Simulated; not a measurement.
# BaNiY2O4B, PBE +U: a self-consistent calculation at fixed positions

Program: an electronic-structure code (development build), plane waves with its own PAW datasets. The cell is a crystal's, with a point defect. It was generated, and needn't be a real material.

## Input

Lengths are in Å, energies in eV and positions fractional. Keys for the starting density, mixing and convergence are left out.

```yaml
crystal:
  lattice:
    - [-0.006207, 5.679726, -0.00282]
    - [3.731449, -0.00405, -0.006578]
    - [1.872518, 2.840606, -5.606477]
  atoms:
    - { symbol: Ba, position: [0.001771, 0.003714, 0.000211] }
    - { symbol: Ni, position: [0.500779, 0.496353, 0.004277] }
    - { symbol: "Y", position: [0.702472, 0.207663, 0.608282] }
    - { symbol: "Y", position: [0.299928, 0.803208, 0.403488] }
    - { symbol: O, position: [0.106243, 0.342164, 0.299926] }
    - { symbol: B, position: [0.597566, 0.346629, 0.294295] }
    - { symbol: O, position: [0.887078, 0.639419, 0.703948] }
    - { symbol: O, position: [0.407797, 0.656152, 0.707778] }
    - { symbol: O, position: [0.50332, 0.9941, 0.999994] }
kpoints:
  mp_grid: { grid: [4, 5, 3], shift: [0.5, 0.0, 0.5] }
magnetization:
  spin_polarized: true
scf:
  occupations: { method: fermi_dirac, width: 0.0241 }
hamiltonian:
  pseudopotentials: { kind: paw }
  xc: pbe
  hubbard:
    projectors: all-electron-ortho-atomic
    sites: [{ species: Ni, l: d, u_eff: 3.23 }]
total_charge: -1
basis:
  ecutwfc: 420
```

## Result

- Free energy: -21903.8931 eV per cell, -2433.7659 eV per atom (its zero depends on the PAW datasets)
- Energy extrapolated to zero smearing: -21903.8915 eV per cell
- Valence electrons: 78
- k-points at the start of the run: 30
- Spin: collinear
- Total spin moment of the cell: about 2.1 μB

Electrons near each atom are the smooth valence density's integral over a sphere (radii in Å: Ba 1.40, Ni 1.38, Y 1.40, O 0.95, B 1.15). The spheres may overlap, only waves up to 11 Å⁻¹ are summed, and the values aren't ionic charges. The spin moments are the program's own, from other spheres that don't overlap.

| Atom | Electrons | Spin moment, μB |
|---|---|---|
| Ba 1 | 7.51 | 0.04 |
| Ni 2 | 18.40 | 1.00 |
| Y 3 | 9.30 | 0.00 |
| Y 4 | 9.33 | 0.05 |
| O 5 | 5.70 | 0.10 |
| B 6 | 2.89 | 0.30 |
| O 7 | 5.73 | 0.07 |
| O 8 | 5.71 | 0.04 |
| O 9 | 5.85 | 0.03 |

Eigenvalues of the Hubbard occupation matrices (spin up; spin down):

- Ni 2 3d: 0.84 0.98 0.98 0.99 0.99; 0.20 0.65 0.96 0.96 0.99

Long-wave Fourier components of the smooth valence density, as its integral over the cell times exp(-iG·r), in electrons:

| h k l | d, Å | Re | Im |
|---|---|---|---|
| 0 0 1 | 5.602 | 9.79 | 3.00 |
| 1 0 1 | 5.068 | -23.4 | -1.38 |
| 1 0 0 | 5.064 | -18.1 | -1.24 |
| 0 1 1 | 3.544 | -11.1 | -2.78 |
| 0 1 0 | 3.537 | -11.1 | 1.88 |
| 1 0 2 | 3.122 | -5.34 | 2.70 |
| 1 -1 0 | 3.122 | 2.21 | 2.69 |
| 1 0 -1 | 3.119 | -4.15 | 3.01 |
| 1 1 1 | 3.115 | 3.02 | 3.61 |
| 2 0 1 | 2.840 | 16.1 | -0.97 |
| 0 0 2 | 2.801 | 11.1 | -2.12 |
| 1 -1 -1 | 2.730 | 16.1 | 0.17 |
| 1 1 2 | 2.727 | 21.4 | -1.36 |
| 1 -1 1 | 2.724 | 21.8 | -1.65 |

This state isn't known to be the ground state.
